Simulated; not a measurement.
# Nd2Sb4Cu2, PBE: a self-consistent calculation at fixed positions

Program: an electronic-structure code (development build), plane waves with its own PAW datasets. The cell is strained, with displaced atoms. It was generated, and needn't be a real material.

## Input

Lengths are in Å, energies in eV and positions fractional. Keys for the starting density, mixing and convergence are left out.

```yaml
crystal:
  lattice:
    - [4.364775, 0.029103, -0.000629]
    - [0.029103, 4.427429, 0.020876]
    - [-0.001476, 0.048994, 10.214547]
  atoms:
    - { symbol: Nd, position: [0.226559, 0.221997, 0.248283] }
    - { symbol: Nd, position: [0.769551, 0.751647, 0.752077] }
    - { symbol: Sb, position: [0.251084, 0.210695, 0.657168] }
    - { symbol: Sb, position: [0.752209, 0.752358, 0.350223] }
    - { symbol: Sb, position: [0.717585, 0.25172, 0.500159] }
    - { symbol: Sb, position: [0.221338, 0.797125, 0.490617] }
    - { symbol: Cu, position: [0.731756, 0.219152, 0.987296] }
    - { symbol: Cu, position: [0.222649, 0.701205, 0.008779] }
kpoints:
  mp_grid: { grid: [4, 4, 2], shift: [0.5, 0.0, 0.5] }
magnetization:
  spin_polarized: false
scf:
  occupations: { method: fermi_dirac }
  lower_state_search: "off"
hamiltonian:
  pseudopotentials: { kind: paw }
  xc: pbe
basis:
  ecutwfc: 420
```

## Result

- Free energy: -53840.8992 eV per cell, -6730.1124 eV per atom (its zero depends on the PAW datasets)
- Energy extrapolated to zero smearing: -53840.2629 eV per cell
- Valence electrons: 126
- k-points at the start of the run: 16
- Spin: not polarised

Electrons near each atom are the smooth valence density's integral over a sphere (radii in Å: Nd 1.40, Sb 1.40, Cu 1.40). The spheres may overlap, only waves up to 11 Å⁻¹ are summed, and the values aren't ionic charges.

| Atom | Electrons |
|---|---|
| Nd 1 | 11.57 |
| Nd 2 | 11.55 |
| Sb 3 | 13.48 |
| Sb 4 | 13.51 |
| Sb 5 | 13.54 |
| Sb 6 | 13.64 |
| Cu 7 | 18.09 |
| Cu 8 | 18.09 |

Long-wave Fourier components of the smooth valence density, as its integral over the cell times exp(-iG·r), in electrons:

| h k l | d, Å | Re | Im |
|---|---|---|---|
| 0 0 1 | 10.214 | -7.20 | 0.01 |
| 0 0 2 | 5.107 | 29.0 | 2.70 |
| 0 1 0 | 4.427 | 6.18 | -0.50 |
| 1 0 0 | 4.364 | 3.32 | 0.09 |
| 0 1 1 | 4.076 | -3.54 | 0.48 |
| 0 1 -1 | 4.048 | -9.30 | -1.46 |
| 1 0 -1 | 4.014 | 3.48 | 0.57 |
| 1 0 1 | 4.013 | -1.20 | -1.04 |
| 0 0 3 | 3.405 | 29.3 | -1.93 |
| 0 1 2 | 3.361 | -16.5 | -0.89 |
| 0 1 -2 | 3.329 | 13.5 | 0.49 |
| 1 0 -2 | 3.319 | 19.7 | 1.04 |
| 1 0 2 | 3.317 | -22.4 | 0.68 |
| 1 1 0 | 3.129 | 14.0 | 8.82 |

This state isn't known to be the ground state.
